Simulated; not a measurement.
# Hg2In4S8Se, r2SCAN: a self-consistent calculation at fixed positions

Program: an electronic-structure code (development build), plane waves with its own PAW datasets. The cell is a crystal's, with a point defect. It was generated, and needn't be a real material.

## Input

Lengths are in Å, energies in eV and positions fractional. Keys for the starting density, mixing and convergence are left out.

```yaml
crystal:
  lattice:
    - [0.065587, 5.3067, 5.192731]
    - [5.508534, 0.004654, 5.253665]
    - [5.599194, 5.458294, -0.086006]
  atoms:
    - { symbol: Hg, position: [0.995142, 0.008143, 0.999519] }
    - { symbol: Hg, position: [0.248353, 0.254192, 0.24858] }
    - { symbol: In, position: [0.6302, 0.619014, 0.625061] }
    - { symbol: In, position: [0.127154, 0.633288, 0.629788] }
    - { symbol: In, position: [0.617428, 0.612227, 0.131479] }
    - { symbol: In, position: [0.624797, 0.113299, 0.638029] }
    - { symbol: S, position: [0.398395, 0.378004, 0.38972] }
    - { symbol: S, position: [0.416943, 0.858917, 0.857875] }
    - { symbol: S, position: [0.382881, 0.38946, 0.83432] }
    - { symbol: S, position: [0.859615, 0.419485, 0.859071] }
    - { symbol: S, position: [0.831455, 0.391652, 0.383578] }
    - { symbol: S, position: [0.85985, 0.864066, 0.858837] }
    - { symbol: S, position: [0.383012, 0.830407, 0.393192] }
    - { symbol: S, position: [0.868888, 0.854083, 0.415298] }
    - { symbol: Se, position: [0.418343, 0.023126, 0.53196] }
kpoints:
  mp_grid: { grid: [3, 3, 3], shift: [0.0, 0.0, 0.0] }
magnetization:
  spin_polarized: false
scf:
  occupations: { method: fermi_dirac, width: 0.0614 }
  lower_state_search: "off"
hamiltonian:
  pseudopotentials: { kind: paw }
  xc: r2scan
basis:
  ecutwfc: 500
```

## Result

- Free energy: -62827.8380 eV per cell, -4188.5225 eV per atom (its zero depends on the PAW datasets)
- Energy extrapolated to zero smearing: -62827.8146 eV per cell
- Valence electrons: 156
- k-points at the start of the run: 14
- Spin: not polarised

Electrons near each atom are the smooth valence density's integral over a sphere (radii in Å: Hg 1.40, In 1.40, S 1.32, Se 1.40). The spheres may overlap, only waves up to 11 Å⁻¹ are summed, and the values aren't ionic charges.

| Atom | Electrons |
|---|---|
| Hg 1 | 18.53 |
| Hg 2 | 18.68 |
| In 3 | 11.63 |
| In 4 | 11.61 |
| In 5 | 11.60 |
| In 6 | 11.66 |
| S 7 | 5.59 |
| S 8 | 5.65 |
| S 9 | 5.44 |
| S 10 | 5.45 |
| S 11 | 5.43 |
| S 12 | 5.44 |
| S 13 | 5.55 |
| S 14 | 5.44 |
| Se 15 | 15.75 |

Long-wave Fourier components of the smooth valence density, as its integral over the cell times exp(-iG·r), in electrons:

| h k l | d, Å | Re | Im |
|---|---|---|---|
| 0 0 1 | 6.345 | -15.3 | 5.23 |
| 0 1 0 | 6.209 | 12.0 | -1.18 |
| 1 1 1 | 6.208 | 12.4 | 0.42 |
| 1 0 0 | 6.112 | -14.0 | -5.15 |
| 0 1 1 | 5.519 | -14.4 | 4.24 |
| 1 0 1 | 5.377 | 12.7 | 4.65 |
| 1 1 0 | 5.265 | -11.5 | -4.92 |
| 1 1 2 | 3.908 | 18.0 | -1.86 |
| 1 0 -1 | 3.817 | 39.4 | 8.18 |
| 0 1 -1 | 3.815 | 18.1 | -4.59 |
| 1 2 1 | 3.802 | 42.4 | -1.87 |
| 1 -1 0 | 3.798 | 20.5 | -7.17 |
| 2 1 1 | 3.711 | 20.5 | -4.82 |
| 0 1 2 | 3.345 | 34.4 | 17.7 |

This state isn't known to be the ground state.
